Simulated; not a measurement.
# SiF, r2SCAN: a self-consistent calculation at fixed positions

Program: an electronic-structure code (development build), plane waves with its own PAW datasets. The system is an isolated atom, molecule or cluster in a periodic box.

## Input

Lengths are in Å, energies in eV and positions fractional. Keys for the starting density, mixing and convergence are left out.

```yaml
crystal:
  lattice:
    - [10.393029, 0.0, 0.0]
    - [0.0, 10.393029, 0.0]
    - [0.0, 0.0, 10.393029]
  atoms:
    - { symbol: Si, position: [0.5, 0.5, 0.423528879], spin: 1.0 }
    - { symbol: F, position: [0.5, 0.5, 0.576471121], spin: 1.0 }
kpoints:
  mp_grid: { grid: [1, 1, 1], shift: [0.0, 0.0, 0.0] }
magnetization:
  spin_polarized: true
scf:
  occupations: { method: gaussian, width: 0.0255 }
hamiltonian:
  pseudopotentials: { kind: paw }
  xc: r2scan
basis:
  ecutwfc: 500
total_charge: 1
```

## Result

- Free energy: -1441.1145 eV per cell, -720.5573 eV per atom (its zero depends on the PAW datasets)
- Energy extrapolated to zero smearing: -1441.1145 eV per cell
- Valence electrons: 10
- k-points at the start of the run: 1
- Spin: collinear, with every site's spin moment under 0.01 μB

Electrons near each atom are the smooth valence density's integral over a sphere (radii in Å: Si 1.40, F 0.96). The spheres may overlap, only waves up to 11 Å⁻¹ are summed, and the values aren't ionic charges.

| Atom | Electrons |
|---|---|
| Si 1 | 3.66 |
| F 2 | 6.74 |

Long-wave Fourier components of the smooth valence density, as its integral over the cell times exp(-iG·r), in electrons:

| h k l | d, Å | Re | Im |
|---|---|---|---|
| 0 0 1 | 10.393 | -8.45 | 1.98 |
| 0 1 0 | 10.393 | -9.60 | 0.00 |
| 1 0 0 | 10.393 | -9.60 | 0.00 |
| 0 1 1 | 7.349 | 8.12 | -2.00 |
| 0 1 -1 | 7.349 | 8.12 | 2.00 |
| 1 0 1 | 7.349 | 8.12 | -2.00 |
| 1 0 -1 | 7.349 | 8.12 | 2.00 |
| 1 1 0 | 7.349 | 9.22 | 0.00 |
| 1 -1 0 | 7.349 | 9.22 | 0.00 |
| 1 1 1 | 6.000 | -7.81 | 2.02 |
| 1 1 -1 | 6.000 | -7.81 | -2.02 |
| 1 -1 1 | 6.000 | -7.81 | 2.02 |
| 1 -1 -1 | 6.000 | -7.81 | -2.02 |
| 0 0 2 | 5.197 | 4.74 | -3.74 |

This state isn't known to be the ground state.
